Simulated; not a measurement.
# Sn4Ga2Nb10, PBE: a self-consistent calculation at fixed positions

Program: an electronic-structure code (development build), plane waves with its own PAW datasets. The cell matches entry 2020043 of the Crystallography Open Database, at 1.015 times its volume per atom.

## Input

Lengths are in Å, energies in eV and positions fractional. Keys for the starting density, mixing and convergence are left out.

```yaml
crystal:
  lattice:
    - [0.0, 0.0, 5.20303]
    - [5.319614, -5.319614, 2.601515]
    - [5.319614, 5.319614, -2.601515]
  atoms:
    - { symbol: Sn, position: [0.668, 0.5, 0.836] }
    - { symbol: Sn, position: [0.168, 0.164, 0.5] }
    - { symbol: Sn, position: [0.332, 0.5, 0.164] }
    - { symbol: Sn, position: [0.832, 0.836, 0.5] }
    - { symbol: Ga, position: [0.25, 0.0, 0.0] }
    - { symbol: Ga, position: [0.75, 0.0, 0.0] }
    - { symbol: Nb, position: [0.75, 0.5, 0.5] }
    - { symbol: Nb, position: [0.25, 0.5, 0.5] }
    - { symbol: Nb, position: [0.2204, 0.852, 0.2928] }
    - { symbol: Nb, position: [0.0724, 0.7072, 0.852] }
    - { symbol: Nb, position: [0.7796, 0.148, 0.7072] }
    - { symbol: Nb, position: [0.9276, 0.2928, 0.148] }
    - { symbol: Nb, position: [0.2796, 0.2928, 0.852] }
    - { symbol: Nb, position: [0.4276, 0.852, 0.7072] }
    - { symbol: Nb, position: [0.7204, 0.7072, 0.148] }
    - { symbol: Nb, position: [0.5724, 0.148, 0.2928] }
kpoints:
  mp_grid: { grid: [4, 3, 3], shift: [0.5, 0.0, 0.0] }
magnetization:
  spin_polarized: false
scf:
  occupations: { method: fermi_dirac }
  lower_state_search: "off"
hamiltonian:
  pseudopotentials: { kind: paw }
  xc: pbe
basis:
  ecutwfc: 420
```

## Result

- Free energy: -77189.7953 eV per cell, -4824.3622 eV per atom (its zero depends on the PAW datasets)
- Energy extrapolated to zero smearing: -77189.6292 eV per cell
- Valence electrons: 212
- k-points at the start of the run: 12
- Spin: not polarised

Electrons near each atom are the smooth valence density's integral over a sphere (radii in Å: Sn 1.40, Ga 1.40, Nb 1.40). The spheres may overlap, only waves up to 11 Å⁻¹ are summed, and the values aren't ionic charges.

| Atom | Electrons |
|---|---|
| Sn 1 | 12.66 |
| Sn 2 | 12.66 |
| Sn 3 | 12.66 |
| Sn 4 | 12.66 |
| Ga 5 | 12.49 |
| Ga 6 | 12.49 |
| Nb 7 | 11.52 |
| Nb 8 | 11.52 |
| Nb 9 | 11.28 |
| Nb 10 | 11.28 |
| Nb 11 | 11.28 |
| Nb 12 | 11.28 |
| Nb 13 | 11.28 |
| Nb 14 | 11.28 |
| Nb 15 | 11.28 |
| Nb 16 | 11.28 |

Long-wave Fourier components of the smooth valence density, as its integral over the cell times exp(-iG·r), in electrons:

| h k l | d, Å | Re | Im |
|---|---|---|---|
| 0 0 1 | 7.523 | 4.20 | 0.00 |
| 0 1 0 | 7.523 | 4.20 | 0.00 |
| 0 1 1 | 5.320 | 6.79 | 0.00 |
| 0 1 -1 | 5.320 | 6.79 | 0.00 |
| 0 0 2 | 3.761 | 8.83 | 0.00 |
| 0 2 0 | 3.761 | 8.83 | 0.00 |
| 1 0 1 | 3.511 | -8.03 | 0.00 |
| 1 0 -2 | 3.511 | 8.03 | 0.00 |
| 1 1 1 | 3.511 | 8.03 | 0.00 |
| 1 1 -2 | 3.511 | -8.03 | 0.00 |
| 1 2 0 | 3.511 | -8.03 | 0.00 |
| 1 2 -1 | 3.511 | 8.03 | 0.00 |
| 1 -1 0 | 3.511 | 8.03 | 0.00 |
| 1 -1 -1 | 3.511 | -8.03 | 0.00 |

This state isn't known to be the ground state.
